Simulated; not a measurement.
# CNAsH4, r2SCAN: a self-consistent calculation at fixed positions

Program: an electronic-structure code (development build), plane waves with its own PAW datasets. The system is an isolated atom, molecule or cluster in a periodic box.

## Input

Lengths are in Å, energies in eV and positions fractional. Keys for the starting density, mixing and convergence are left out.

```yaml
crystal:
  lattice:
    - [11.735278, 0.0, 0.0]
    - [0.0, 9.682594, 0.0]
    - [0.0, 0.0, 10.106753]
  atoms:
    - { symbol: C, position: [0.584391327, 0.513866103, 0.457563249] }
    - { symbol: "N", position: [0.542833449, 0.536031519, 0.570917516] }
    - { symbol: As, position: [0.39706328, 0.465765625, 0.615478531] }
    - { symbol: H, position: [0.668839233, 0.555462516, 0.434963782] }
    - { symbol: H, position: [0.542088829, 0.456998704, 0.384521469] }
    - { symbol: H, position: [0.331160767, 0.598634032, 0.596750697] }
    - { symbol: H, position: [0.369250283, 0.401365968, 0.485581987] }
kpoints:
  mp_grid: { grid: [1, 1, 1], shift: [0.0, 0.0, 0.0] }
magnetization:
  spin_polarized: false
scf:
  occupations: { method: fermi_dirac }
  lower_state_search: "off"
hamiltonian:
  pseudopotentials: { kind: paw }
  xc: r2scan
basis:
  ecutwfc: 500
```

## Result

- Free energy: -5563.3159 eV per cell, -794.7594 eV per atom (its zero depends on the PAW datasets)
- Energy extrapolated to zero smearing: -5563.3159 eV per cell
- Valence electrons: 28
- k-points at the start of the run: 1
- Spin: not polarised

Electrons near each atom are the smooth valence density's integral over a sphere (radii in Å: C 1.06, N 1.02, As 1.40, H 0.66). The spheres may overlap, only waves up to 11 Å⁻¹ are summed, and the values aren't ionic charges.

| Atom | Electrons |
|---|---|
| C 1 | 4.84 |
| N 2 | 5.26 |
| As 3 | 14.57 |
| H 4 | 0.87 |
| H 5 | 0.94 |
| H 6 | 0.71 |
| H 7 | 0.73 |

Long-wave Fourier components of the smooth valence density, as its integral over the cell times exp(-iG·r), in electrons:

| h k l | d, Å | Re | Im |
|---|---|---|---|
| 1 0 0 | 11.735 | -22.2 | -5.94 |
| 0 0 1 | 10.107 | -22.0 | 10.2 |
| 0 1 0 | 9.683 | -25.8 | -1.53 |
| 1 0 1 | 7.658 | 23.8 | -4.30 |
| 1 0 -1 | 7.658 | 11.2 | 11.8 |
| 1 1 0 | 7.469 | 18.1 | 6.53 |
| 1 -1 0 | 7.469 | 22.9 | 4.11 |
| 0 1 1 | 6.992 | 21.5 | -8.58 |
| 0 1 -1 | 6.992 | 19.1 | 10.3 |
| 1 1 1 | 6.006 | -21.1 | 2.55 |
| 1 1 -1 | 6.006 | -7.65 | -10.6 |
| 1 -1 1 | 6.006 | -23.1 | 5.76 |
| 1 -1 -1 | 6.006 | -13.2 | -11.1 |
| 2 0 0 | 5.868 | 8.98 | 7.84 |

This state isn't known to be the ground state.
